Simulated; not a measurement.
# I2Sb2Se3TeMn2, a composed functional: a self-consistent calculation at fixed positions

Program: an electronic-structure code (development build), plane waves with its own PAW datasets. The cell is a crystal's, with a point defect. It was generated, and needn't be a real material.

## Input

Lengths are in Å, energies in eV and positions fractional. Keys for the starting density, mixing and convergence are left out.

```yaml
crystal:
  lattice:
    - [0.007214, 4.296363, 0.010959]
    - [6.812648, -2.136278, -0.011734]
    - [0.23873, -0.027032, -10.326315]
  atoms:
    - { symbol: I, position: [0.369627, 0.722717, 0.916358] }
    - { symbol: I, position: [0.638213, 0.277488, 0.077238] }
    - { symbol: Sb, position: [0.290021, 0.59243, 0.31571] }
    - { symbol: Sb, position: [0.692106, 0.407647, 0.69633] }
    - { symbol: Se, position: [0.071309, 0.147033, 0.736707] }
    - { symbol: Se, position: [0.928936, 0.852598, 0.253567] }
    - { symbol: Se, position: [0.364343, 0.721287, 0.555736] }
    - { symbol: Te, position: [0.64227, 0.285443, 0.440792] }
    - { symbol: Mn, position: [0.989025, 0.986165, 0.497553] }
    - { symbol: Mn, position: [0.021201, 0.003547, 0.998135] }
kpoints:
  mp_grid: { grid: [5, 3, 2], shift: [0.0, 0.0, 0.5] }
magnetization:
  spin_polarized: false
scf:
  occupations: { method: gaussian, width: 0.0177 }
  lower_state_search: "off"
hamiltonian:
  pseudopotentials: { kind: paw }
  xc: { exchange: { pbe: 0.24, rpbe: 0.76 }, correlation: vwn5 }
basis:
  ecutwfc: 420
```

## Result

- Free energy: -59702.9902 eV per cell, -5970.2990 eV per atom (its zero depends on the PAW datasets)
- Energy extrapolated to zero smearing: -59702.9853 eV per cell
- Valence electrons: 158
- k-points at the start of the run: 15
- Spin: not polarised

Electrons near each atom are the smooth valence density's integral over a sphere (radii in Å: I 1.40, Sb 1.40, Se 1.40, Te 1.40, Mn 1.40). The spheres may overlap, only waves up to 11 Å⁻¹ are summed, and the values aren't ionic charges.

| Atom | Electrons |
|---|---|
| I 1 | 15.09 |
| I 2 | 15.09 |
| Sb 3 | 12.89 |
| Sb 4 | 12.91 |
| Se 5 | 14.94 |
| Se 6 | 14.94 |
| Se 7 | 14.95 |
| Te 8 | 14.13 |
| Mn 9 | 13.96 |
| Mn 10 | 13.85 |

Long-wave Fourier components of the smooth valence density, as its integral over the cell times exp(-iG·r), in electrons:

| h k l | d, Å | Re | Im |
|---|---|---|---|
| 0 0 1 | 10.326 | -12.2 | 0.63 |
| 0 1 0 | 6.814 | 12.2 | 1.58 |
| 0 1 1 | 5.751 | 19.5 | -2.58 |
| 0 1 -1 | 5.626 | -4.37 | -2.14 |
| 0 0 2 | 5.163 | 16.0 | 0.87 |
| 0 1 2 | 4.164 | 0.57 | -0.07 |
| 1 0 0 | 4.102 | 8.03 | -1.25 |
| 1 -1 0 | 4.093 | 10.0 | -0.70 |
| 0 1 -2 | 4.068 | 31.4 | 3.23 |
| 1 -1 -1 | 3.821 | 9.85 | -3.58 |
| 1 0 1 | 3.815 | 8.56 | -2.03 |
| 1 0 -1 | 3.809 | -6.33 | 1.89 |
| 1 -1 1 | 3.789 | -7.05 | -2.12 |
| 0 0 3 | 3.442 | 11.9 | -0.87 |

This state isn't known to be the ground state.
